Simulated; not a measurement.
# Se6PtTe2, a composed functional: a self-consistent calculation at fixed positions

Program: an electronic-structure code (development build), plane waves with its own PAW datasets. The cell is a known structure type with other elements put in, at an estimated volume. It was generated, and needn't be a real material.

## Input

Lengths are in Å, energies in eV and positions fractional. Keys for the starting density, mixing and convergence are left out.

```yaml
crystal:
  lattice:
    - [4.10484, 7.109788, 0.0]
    - [-4.10484, 7.109788, 0.0]
    - [0.0, 0.0, 4.082396]
  atoms:
    - { symbol: Se, position: [0.242, 0.758, 0.0] }
    - { symbol: Se, position: [0.758, 0.0, 0.0] }
    - { symbol: Se, position: [0.0, 0.242, 0.0] }
    - { symbol: Se, position: [0.6068, 0.3932, 0.5] }
    - { symbol: Se, position: [0.3932, 0.0, 0.5] }
    - { symbol: Se, position: [0.0, 0.6068, 0.5] }
    - { symbol: Pt, position: [0.0, 0.0, 0.5] }
    - { symbol: Te, position: [0.3333, 0.3334, 0.0] }
    - { symbol: Te, position: [0.6667, 0.6666, 0.0] }
kpoints:
  mp_grid: { grid: [3, 3, 5], shift: [0.0, 0.0, 0.0] }
magnetization:
  spin_polarized: false
scf:
  occupations: { method: fermi_dirac }
  lower_state_search: "off"
hamiltonian:
  pseudopotentials: { kind: paw }
  xc: { exchange: rpw86, correlation: pbe }
basis:
  ecutwfc: 420
```

## Result

- Free energy: -59676.2014 eV per cell, -6630.6890 eV per atom (its zero depends on the PAW datasets)
- Energy extrapolated to zero smearing: -59676.0685 eV per cell
- Valence electrons: 146
- k-points at the start of the run: 12
- Spin: not polarised

Electrons near each atom are the smooth valence density's integral over a sphere (radii in Å: Se 1.40, Pt 1.40, Te 1.40). The spheres may overlap, only waves up to 11 Å⁻¹ are summed, and the values aren't ionic charges.

| Atom | Electrons |
|---|---|
| Se 1 | 14.65 |
| Se 2 | 14.65 |
| Se 3 | 14.65 |
| Se 4 | 14.66 |
| Se 5 | 14.66 |
| Se 6 | 14.66 |
| Pt 7 | 16.57 |
| Te 8 | 13.77 |
| Te 9 | 13.77 |

Long-wave Fourier components of the smooth valence density, as its integral over the cell times exp(-iG·r), in electrons:

| h k l | d, Å | Re | Im |
|---|---|---|---|
| 0 1 0 | 7.110 | 9.91 | 0.00 |
| 1 0 0 | 7.110 | 9.93 | 0.00 |
| 1 1 0 | 7.110 | 9.93 | 0.00 |
| 1 -1 0 | 4.105 | 8.10 | -4.18 |
| 1 2 0 | 4.105 | 8.10 | -4.18 |
| 2 1 0 | 4.105 | 8.10 | 4.18 |
| 0 0 1 | 4.082 | 9.41 | 0.00 |
| 0 2 0 | 3.555 | 7.35 | 0.00 |
| 2 0 0 | 3.555 | 7.33 | 0.00 |
| 2 2 0 | 3.555 | 7.33 | 0.00 |
| 0 1 1 | 3.540 | -3.05 | 0.00 |
| 0 1 -1 | 3.540 | -3.05 | 0.00 |
| 1 0 1 | 3.540 | -3.04 | 0.00 |
| 1 0 -1 | 3.540 | -3.04 | 0.00 |

This state isn't known to be the ground state.
